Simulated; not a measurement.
# Ag8I, PBE: a self-consistent calculation at fixed positions

Program: an electronic-structure code (development build), plane waves with its own PAW datasets. The system is an isolated atom, molecule or cluster in a periodic box.

## Input

Lengths are in Å, energies in eV and positions fractional. Keys for the starting density, mixing and convergence are left out.

```yaml
crystal:
  lattice:
    - [14.941092, 0.0, 0.0]
    - [0.0, 14.878018, 0.0]
    - [0.0, 0.0, 15.372405]
  atoms:
    - { symbol: Ag, position: [0.63706232, 0.357316776, 0.620580129], spin: 0.1111 }
    - { symbol: I, position: [0.50092775, 0.497978648, 0.497936492], spin: 0.1111 }
    - { symbol: Ag, position: [0.444187809, 0.275954392, 0.460431459], spin: 0.1111 }
    - { symbol: Ag, position: [0.72803556, 0.532033039, 0.440781734], spin: 0.1111 }
    - { symbol: Ag, position: [0.529149613, 0.451114619, 0.276420445], spin: 0.1111 }
    - { symbol: Ag, position: [0.473412921, 0.551244919, 0.723579555], spin: 0.1111 }
    - { symbol: Ag, position: [0.27196444, 0.465662924, 0.557583935], spin: 0.1111 }
    - { symbol: Ag, position: [0.560988982, 0.724045608, 0.542009215], spin: 0.1111 }
    - { symbol: Ag, position: [0.366319215, 0.641767515, 0.37161243], spin: 0.1111 }
kpoints:
  mp_grid: { grid: [1, 1, 1], shift: [0.0, 0.0, 0.0] }
magnetization:
  spin_polarized: true
scf:
  occupations: { method: fermi_dirac, width: 0.0269 }
hamiltonian:
  pseudopotentials: { kind: paw }
  xc: pbe
basis:
  ecutwfc: 420
```

## Result

- Free energy: -68220.6395 eV per cell, -7580.0711 eV per atom (its zero depends on the PAW datasets)
- Energy extrapolated to zero smearing: -68220.6075 eV per cell
- Valence electrons: 169
- k-points at the start of the run: 1
- Spin: collinear
- Total spin moment of the cell: about 5.0 μB

Electrons near each atom are the smooth valence density's integral over a sphere (radii in Å: Ag 1.40, I 1.40). The spheres may overlap, only waves up to 11 Å⁻¹ are summed, and the values aren't ionic charges. The spin moments are the program's own, from other spheres that don't overlap.

| Atom | Electrons | Spin moment, μB |
|---|---|---|
| Ag 1 | 17.77 | 0.27 |
| I 2 | 14.92 | 0.32 |
| Ag 3 | 17.77 | 0.27 |
| Ag 4 | 17.77 | 0.32 |
| Ag 5 | 17.77 | 0.29 |
| Ag 6 | 17.77 | 0.33 |
| Ag 7 | 17.77 | 0.34 |
| Ag 8 | 17.77 | 0.31 |
| Ag 9 | 17.77 | 0.30 |

Long-wave Fourier components of the smooth valence density, as its integral over the cell times exp(-iG·r), in electrons:

| h k l | d, Å | Re | Im |
|---|---|---|---|
| 0 0 1 | 15.372 | -120 | -0.76 |
| 1 0 0 | 14.941 | -118 | 1.22 |
| 0 1 0 | 14.878 | -118 | -0.26 |
| 1 0 1 | 10.714 | 73.7 | -0.65 |
| 1 0 -1 | 10.714 | 80.5 | -1.85 |
| 0 1 1 | 10.691 | 79.9 | 1.93 |
| 0 1 -1 | 10.691 | 75.0 | 0.13 |
| 1 1 0 | 10.543 | 79.0 | -0.64 |
| 1 -1 0 | 10.543 | 73.1 | -0.60 |
| 1 1 1 | 8.694 | -38.0 | -1.26 |
| 1 1 -1 | 8.694 | -37.7 | 1.11 |
| 1 -1 1 | 8.694 | -57.4 | 1.08 |
| 1 -1 -1 | 8.694 | -34.0 | 1.34 |
| 0 0 2 | 7.686 | 39.4 | 0.20 |

This state isn't known to be the ground state.
